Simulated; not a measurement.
# CeRh3, PBE: a self-consistent calculation at fixed positions

Program: an electronic-structure code (development build), plane waves with its own PAW datasets. The cell is a known structure type with other elements put in, then strained and with its atoms displaced. It was generated, and needn't be a real material.

## Input

Lengths are in Å, energies in eV and positions fractional. Keys for the starting density, mixing and convergence are left out.

```yaml
crystal:
  lattice:
    - [4.131386, -0.012623, -0.028951]
    - [-0.012623, 4.068284, 0.001587]
    - [-0.028951, 0.001587, 4.118291]
  atoms:
    - { symbol: Ce, position: [0.001584, 0.005806, 0.999624] }
    - { symbol: Rh, position: [0.968716, 0.478821, 0.488659] }
    - { symbol: Rh, position: [0.483905, 0.9899, 0.527199] }
    - { symbol: Rh, position: [0.4811, 0.521208, 0.016988] }
kpoints:
  mp_grid: { grid: [4, 5, 5], shift: [0.0, 0.5, 0.5] }
magnetization:
  spin_polarized: false
scf:
  occupations: { method: fermi_dirac }
  lower_state_search: "off"
hamiltonian:
  pseudopotentials: { kind: paw }
  xc: pbe
basis:
  ecutwfc: 420
```

## Result

- Free energy: -25786.6290 eV per cell, -6446.6573 eV per atom (its zero depends on the PAW datasets)
- Energy extrapolated to zero smearing: -25786.5647 eV per cell
- Valence electrons: 63
- k-points at the start of the run: 51
- Spin: not polarised

Electrons near each atom are the smooth valence density's integral over a sphere (radii in Å: Ce 1.40, Rh 1.40). The spheres may overlap, only waves up to 11 Å⁻¹ are summed, and the values aren't ionic charges.

| Atom | Electrons |
|---|---|
| Ce 1 | 9.61 |
| Rh 2 | 16.24 |
| Rh 3 | 16.23 |
| Rh 4 | 16.24 |

Long-wave Fourier components of the smooth valence density, as its integral over the cell times exp(-iG·r), in electrons:

| h k l | d, Å | Re | Im |
|---|---|---|---|
| 1 0 0 | 4.131 | -6.24 | -0.40 |
| 0 0 1 | 4.118 | -6.01 | -0.08 |
| 0 1 0 | 4.068 | -5.96 | 0.58 |
| 1 0 -1 | 2.937 | -6.17 | -0.89 |
| 1 -1 0 | 2.908 | -6.42 | 1.67 |
| 1 0 1 | 2.896 | -5.77 | -3.65 |
| 0 1 1 | 2.895 | -5.98 | 5.58 |
| 0 1 -1 | 2.893 | -5.86 | -1.66 |
| 1 1 0 | 2.890 | -5.41 | -5.43 |
| 1 -1 -1 | 2.387 | 27.4 | 4.73 |
| 1 1 -1 | 2.376 | 27.2 | 5.58 |
| 1 -1 1 | 2.364 | 27.5 | 1.30 |
| 1 1 1 | 2.355 | 26.9 | 2.08 |
| 2 0 0 | 2.066 | 21.8 | 5.72 |

This state isn't known to be the ground state.
